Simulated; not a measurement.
# Rb2H4CaKHoO3, PBE: a self-consistent calculation at fixed positions

Program: an electronic-structure code (development build), plane waves with its own PAW datasets. The cell is a stack of two films. It was generated, and needn't be a real material.

## Input

Lengths are in Å, energies in eV and positions fractional. Keys for the starting density, mixing and convergence are left out.

```yaml
crystal:
  lattice:
    - [4.593841, -0.070072, 0.065172]
    - [0.070072, -4.54819, -0.078127]
    - [0.183804, 0.220342, 12.847644]
  atoms:
    - { symbol: Rb, position: [0.01271, 0.047156, 0.083242] }
    - { symbol: Rb, position: [0.570647, 0.557549, 0.330473] }
    - { symbol: H, position: [0.030802, 0.071247, 0.322978] }
    - { symbol: H, position: [0.538516, 0.537294, 0.091] }
    - { symbol: Ca, position: [0.017031, 0.033223, 0.515686] }
    - { symbol: H, position: [0.032612, 0.540667, 0.506567] }
    - { symbol: H, position: [0.524523, 0.062544, 0.520535] }
    - { symbol: K, position: [0.820045, 0.762001, 0.878805] }
    - { symbol: Ho, position: [0.35762, 0.225472, 0.715076] }
    - { symbol: O, position: [0.86229, 0.237354, 0.706091] }
    - { symbol: O, position: [0.339827, 0.270899, 0.883431] }
    - { symbol: O, position: [0.373522, 0.760976, 0.717141] }
kpoints:
  mp_grid: { grid: [4, 4, 2], shift: [0.5, 0.0, 0.5] }
magnetization:
  spin_polarized: false
scf:
  occupations: { method: fermi_dirac }
  lower_state_search: "off"
hamiltonian:
  pseudopotentials: { kind: paw }
  xc: pbe
basis:
  ecutwfc: 420
```

## Result

- Free energy: -22974.0753 eV per cell, -1914.5063 eV per atom (its zero depends on the PAW datasets)
- Energy extrapolated to zero smearing: -22973.7116 eV per cell
- Valence electrons: 80
- k-points at the start of the run: 16
- Spin: not polarised

Electrons near each atom are the smooth valence density's integral over a sphere (radii in Å: Rb 1.40, H 0.66, Ca 1.40, K 1.40, Ho 1.40, O 0.95). The spheres may overlap, only waves up to 11 Å⁻¹ are summed, and the values aren't ionic charges.

| Atom | Electrons |
|---|---|
| Rb 1 | 7.44 |
| Rb 2 | 7.44 |
| H 3 | 0.59 |
| H 4 | 0.56 |
| Ca 5 | 8.38 |
| H 6 | 0.63 |
| H 7 | 0.62 |
| K 8 | 7.81 |
| Ho 9 | 19.05 |
| O 10 | 5.49 |
| O 11 | 5.43 |
| O 12 | 5.48 |

Long-wave Fourier components of the smooth valence density, as its integral over the cell times exp(-iG·r), in electrons:

| h k l | d, Å | Re | Im |
|---|---|---|---|
| 0 0 1 | 12.838 | -4.49 | 29.3 |
| 0 0 2 | 6.419 | -16.2 | -2.02 |
| 1 0 0 | 4.591 | -2.97 | -10.0 |
| 0 1 0 | 4.545 | 10.2 | -16.7 |
| 1 0 1 | 4.363 | 14.5 | -5.61 |
| 0 1 -1 | 4.332 | -17.1 | -1.55 |
| 1 0 -1 | 4.283 | -12.0 | 11.1 |
| 0 0 3 | 4.279 | 7.71 | -15.4 |
| 0 1 1 | 4.238 | 14.1 | 9.52 |
| 1 0 2 | 3.787 | 12.0 | 4.16 |
| 0 1 -2 | 3.772 | 18.3 | 20.3 |
| 1 0 -2 | 3.683 | 26.9 | 13.0 |
| 0 1 2 | 3.649 | -3.09 | 0.36 |
| 1 1 0 | 3.282 | -0.55 | -0.56 |

This state isn't known to be the ground state.
